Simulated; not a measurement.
# NNaO3, r2SCAN0: a self-consistent calculation at fixed positions

Program: an electronic-structure code (development build), plane waves with its own PAW datasets. The cell is a known structure type with other elements put in, at an estimated volume. It was generated, and needn't be a real material.

## Input

Lengths are in Å, energies in eV and positions fractional. Keys for the starting density, mixing and convergence are left out.

```yaml
crystal:
  lattice:
    - [3.682195, 0.0, 0.0]
    - [0.0, 3.682195, 0.0]
    - [0.0, 0.0, 3.682195]
  atoms:
    - { symbol: "N", position: [0.5, 0.5, 0.5] }
    - { symbol: Na, position: [0.0, 0.0, 0.0] }
    - { symbol: O, position: [0.5, 0.5, 0.0] }
    - { symbol: O, position: [0.0, 0.5, 0.5] }
    - { symbol: O, position: [0.5, 0.0, 0.5] }
kpoints:
  mp_grid: { grid: [3, 3, 3], shift: [0, 0, 0] }
magnetization:
  spin_polarized: false
scf:
  occupations: { method: fermi_dirac, width: 0.0284 }
hamiltonian:
  pseudopotentials: { kind: paw }
  xc: r2scan0
basis:
  ecutwfc: 500
```

## Result

The hybrid ran on the mesh above. Its free energy and density were then corrected to a 5×5×5 mesh, by adding the change that an r2SCAN run showed between the two meshes.

- Free energy: -3561.3284 eV per cell, -712.2657 eV per atom (its zero depends on the PAW datasets)
- Valence electrons: 32
- k-points at the start of the run: 4
- Spin: not polarised

Electrons near each atom are the smooth valence density's integral over a sphere (radii in Å: N 1.02, Na 1.40, O 0.95). The spheres may overlap, only waves up to 11 Å⁻¹ are summed, and the values aren't ionic charges.

| Atom | Electrons |
|---|---|
| N 1 | 4.30 |
| Na 2 | 8.28 |
| O 3 | 5.35 |
| O 4 | 5.35 |
| O 5 | 5.35 |

Long-wave Fourier components of the smooth valence density, as its integral over the cell times exp(-iG·r), in electrons:

| h k l | d, Å | Re | Im |
|---|---|---|---|
| 0 0 1 | 3.682 | -1.08 | 0.00 |
| 0 1 0 | 3.682 | -1.08 | 0.00 |
| 1 0 0 | 3.682 | -1.08 | 0.00 |
| 0 1 1 | 2.604 | 4.90 | 0.00 |
| 0 1 -1 | 2.604 | 4.90 | 0.00 |
| 1 0 1 | 2.604 | 4.90 | 0.00 |
| 1 0 -1 | 2.604 | 4.90 | 0.00 |
| 1 1 0 | 2.604 | 4.90 | 0.00 |
| 1 -1 0 | 2.604 | 4.90 | 0.00 |
| 1 1 1 | 2.126 | 13.0 | 0.00 |
| 1 1 -1 | 2.126 | 13.0 | 0.00 |
| 1 -1 1 | 2.126 | 13.0 | 0.00 |
| 1 -1 -1 | 2.126 | 13.0 | 0.00 |
| 0 0 2 | 1.841 | 14.2 | 0.00 |

This state isn't known to be the ground state.
